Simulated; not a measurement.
# V, a composed functional: a self-consistent calculation at fixed positions

Program: an electronic-structure code (development build), plane waves with its own PAW datasets. The cell is a known structure type with other elements put in, at an estimated volume. It was generated, and needn't be a real material.

## Input

Lengths are in Å, energies in eV and positions fractional. Keys for the starting density, mixing and convergence are left out.

```yaml
crystal:
  lattice:
    - [-1.500566, 1.500566, 1.500566]
    - [1.500566, -1.500566, 1.500566]
    - [1.500566, 1.500566, -1.500566]
  atoms:
    - { symbol: V, position: [0.0, 0.0, 0.0] }
kpoints:
  mp_grid: { grid: [5, 5, 5], shift: [0, 0, 0] }
magnetization:
  spin_polarized: false
scf:
  occupations: { method: fermi_dirac }
hamiltonian:
  pseudopotentials: { kind: paw }
  xc: { preset: r2scan0, exx: 0.159 }
basis:
  ecutwfc: 500
```

## Result

The hybrid ran on the mesh above. Its free energy and density were then corrected to a 8×8×8 mesh, by adding the change that an r2SCAN run showed between the two meshes.

- Free energy: -2915.5177 eV per cell, -2915.5177 eV per atom (its zero depends on the PAW datasets)
- Valence electrons: 13
- k-points at the start of the run: 10
- Spin: not polarised

Electrons near each atom are the smooth valence density's integral over a sphere (radii in Å: V 1.40). The spheres may overlap, only waves up to 11 Å⁻¹ are summed, and the values aren't ionic charges.

| Atom | Electrons |
|---|---|
| V 1 | 12.47 |

Long-wave Fourier components of the smooth valence density, as its integral over the cell times exp(-iG·r), in electrons:

| h k l | d, Å | Re | Im |
|---|---|---|---|
| 0 0 1 | 2.122 | 5.99 | 0.00 |
| 0 1 0 | 2.122 | 5.99 | 0.00 |
| 0 1 -1 | 2.122 | 5.99 | 0.00 |
| 1 0 0 | 2.122 | 5.99 | 0.00 |
| 1 0 -1 | 2.122 | 5.99 | 0.00 |
| 1 -1 0 | 2.122 | 5.99 | 0.00 |
| 1 1 -1 | 1.501 | 3.72 | 0.00 |
| 1 -1 1 | 1.501 | 3.72 | 0.00 |
| 1 -1 -1 | 1.501 | 3.72 | 0.00 |
| 0 2 -1 | 1.225 | 2.39 | 0.00 |
| 1 1 0 | 1.225 | 2.39 | 0.00 |
| 1 1 -2 | 1.225 | 2.39 | 0.00 |
| 2 0 -1 | 1.225 | 2.39 | 0.00 |
| 2 -1 0 | 1.225 | 2.39 | 0.00 |

This state isn't known to be the ground state.
